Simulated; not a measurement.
# Ga2Ni2Lu7, r2SCAN: a self-consistent calculation at fixed positions

Program: an electronic-structure code (development build), plane waves with its own PAW datasets. The cell is a known structure type with other elements put in, at an estimated volume. It was generated, and needn't be a real material.

## Input

Lengths are in Å, energies in eV and positions fractional. Keys for the starting density, mixing and convergence are left out.

```yaml
crystal:
  lattice:
    - [-1.833525, 7.246867, 4.504192]
    - [3.667051, 0.0, 0.0]
    - [1.833525, 7.246867, -4.504192]
  atoms:
    - { symbol: Ga, position: [0.3389, 0.3389, 0.6611] }
    - { symbol: Ni, position: [0.3048, 0.0684, 0.168] }
    - { symbol: Ni, position: [0.832, 0.0684, 0.6952] }
    - { symbol: Ga, position: [0.7335, 0.2335, 0.2665] }
    - { symbol: Lu, position: [0.0855, 0.7312, 0.6231] }
    - { symbol: Lu, position: [0.3769, 0.7312, 0.9145] }
    - { symbol: Lu, position: [0.0, 0.0, 0.0] }
    - { symbol: Lu, position: [0.716, 0.5823, 0.5514] }
    - { symbol: Lu, position: [0.4486, 0.5823, 0.284] }
    - { symbol: Lu, position: [0.6907, 0.376, 0.9387] }
    - { symbol: Lu, position: [0.0613, 0.376, 0.3093] }
kpoints:
  mp_grid: { grid: [3, 5, 3], shift: [0.0, 0.5, 0.0] }
magnetization:
  spin_polarized: false
scf:
  occupations: { method: fermi_dirac }
  lower_state_search: "off"
hamiltonian:
  pseudopotentials: { kind: paw }
  xc: r2scan
basis:
  ecutwfc: 500
```

## Result

- Free energy: -122480.8021 eV per cell, -11134.6184 eV per atom (its zero depends on the PAW datasets)
- Energy extrapolated to zero smearing: -122480.6290 eV per cell
- Valence electrons: 237
- k-points at the start of the run: 16
- Spin: not polarised

Electrons near each atom are the smooth valence density's integral over a sphere (radii in Å: Ga 1.40, Ni 1.38, Lu 1.40). The spheres may overlap, only waves up to 11 Å⁻¹ are summed, and the values aren't ionic charges.

| Atom | Electrons |
|---|---|
| Ga 1 | 12.11 |
| Ni 2 | 17.94 |
| Ni 3 | 17.94 |
| Ga 4 | 12.15 |
| Lu 5 | 22.92 |
| Lu 6 | 22.92 |
| Lu 7 | 22.79 |
| Lu 8 | 22.96 |
| Lu 9 | 22.96 |
| Lu 10 | 23.04 |
| Lu 11 | 23.04 |

Long-wave Fourier components of the smooth valence density, as its integral over the cell times exp(-iG·r), in electrons:

| h k l | d, Å | Re | Im |
|---|---|---|---|
| 0 0 1 | 7.651 | 7.66 | -0.68 |
| 1 0 0 | 7.651 | 7.66 | 0.68 |
| 1 0 1 | 7.247 | -35.1 | 0.00 |
| 1 0 -1 | 4.504 | 7.31 | -20.3 |
| 1 0 2 | 4.258 | 3.41 | 1.03 |
| 2 0 1 | 4.258 | 3.41 | -1.03 |
| 0 0 2 | 3.825 | -7.42 | -9.01 |
| 2 0 0 | 3.825 | -7.42 | 9.01 |
| 2 0 2 | 3.623 | -4.95 | 0.00 |
| 0 1 1 | 3.555 | 8.51 | 0.00 |
| 1 -1 0 | 3.555 | 8.51 | 0.00 |
| 1 -1 -1 | 3.396 | -21.9 | -1.36 |
| 0 1 0 | 3.396 | -21.9 | -1.36 |
| 0 1 2 | 3.075 | 10.0 | -0.34 |

This state isn't known to be the ground state.
